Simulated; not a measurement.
# F12Si2Nd, a composed functional: a self-consistent calculation at fixed positions

Program: an electronic-structure code (development build), plane waves with its own PAW datasets. The cell is a known structure type with other elements put in, at an estimated volume. It was generated, and needn't be a real material.

## Input

Lengths are in Å, energies in eV and positions fractional. Keys for the starting density, mixing and convergence are left out.

```yaml
crystal:
  lattice:
    - [5.091361, 0.0, 0.0]
    - [2.518427, 4.846104, 0.0]
    - [0.12663, 2.653019, 8.328563]
  atoms:
    - { symbol: F, position: [0.958, 0.2364, 0.5706] }
    - { symbol: F, position: [0.042, 0.7636, 0.4294] }
    - { symbol: F, position: [0.975, 0.2397, 0.8626] }
    - { symbol: F, position: [0.025, 0.7603, 0.1374] }
    - { symbol: Si, position: [0.23136, 0.99248, 0.76257] }
    - { symbol: Si, position: [0.76864, 0.00752, 0.23743] }
    - { symbol: F, position: [0.519, 0.7717, 0.9325] }
    - { symbol: F, position: [0.481, 0.2283, 0.0675] }
    - { symbol: Nd, position: [0.5, 0.5, 0.5] }
    - { symbol: F, position: [0.4715, 0.7789, 0.631] }
    - { symbol: F, position: [0.5285, 0.2211, 0.369] }
    - { symbol: F, position: [0.05, 0.7649, 0.7903] }
    - { symbol: F, position: [0.95, 0.2351, 0.2097] }
    - { symbol: F, position: [0.4104, 0.232, 0.6904] }
    - { symbol: F, position: [0.5896, 0.768, 0.3096] }
kpoints:
  mp_grid: { grid: [4, 4, 2], shift: [0.0, 0.0, 0.5] }
magnetization:
  spin_polarized: false
scf:
  occupations: { method: gaussian, width: 0.0103 }
  lower_state_search: standard
hamiltonian:
  pseudopotentials: { kind: paw }
  xc: { exchange: r2scan, correlation: pbesol }
basis:
  ecutwfc: 500
```

## Result

- Free energy: -18382.1840 eV per cell, -1225.4789 eV per atom (its zero depends on the PAW datasets)
- Energy extrapolated to zero smearing: -18382.1840 eV per cell
- Valence electrons: 106
- k-points at the start of the run: 16
- Spin: not polarised

Electrons near each atom are the smooth valence density's integral over a sphere (radii in Å: F 0.96, Si 1.40, Nd 1.40). The spheres may overlap, only waves up to 11 Å⁻¹ are summed, and the values aren't ionic charges.

| Atom | Electrons |
|---|---|
| F 1 | 6.80 |
| F 2 | 6.80 |
| F 3 | 6.71 |
| F 4 | 6.71 |
| Si 5 | 4.76 |
| Si 6 | 4.76 |
| F 7 | 6.69 |
| F 8 | 6.69 |
| Nd 9 | 11.83 |
| F 10 | 6.80 |
| F 11 | 6.80 |
| F 12 | 6.72 |
| F 13 | 6.72 |
| F 14 | 6.79 |
| F 15 | 6.79 |

Long-wave Fourier components of the smooth valence density, as its integral over the cell times exp(-iG·r), in electrons:

| h k l | d, Å | Re | Im |
|---|---|---|---|
| 0 0 1 | 8.329 | -13.0 | 0.00 |
| 0 1 1 | 4.686 | 9.05 | 0.00 |
| 0 1 0 | 4.617 | 2.78 | 0.00 |
| 1 0 0 | 4.478 | -7.48 | 0.00 |
| 1 1 0 | 4.438 | 10.8 | 0.00 |
| 1 1 1 | 4.208 | 1.62 | 0.00 |
| 1 0 -1 | 4.181 | -1.21 | 0.00 |
| 0 0 2 | 4.164 | -1.06 | 0.00 |
| 1 0 1 | 3.743 | 19.3 | 0.00 |
| 0 1 2 | 3.701 | -19.4 | 0.00 |
| 1 1 -1 | 3.679 | -19.0 | 0.00 |
| 0 1 -1 | 3.601 | 7.47 | 0.00 |
| 1 1 2 | 3.314 | 9.26 | 0.00 |
| 1 0 -2 | 3.273 | -6.88 | 0.00 |

This state isn't known to be the ground state.
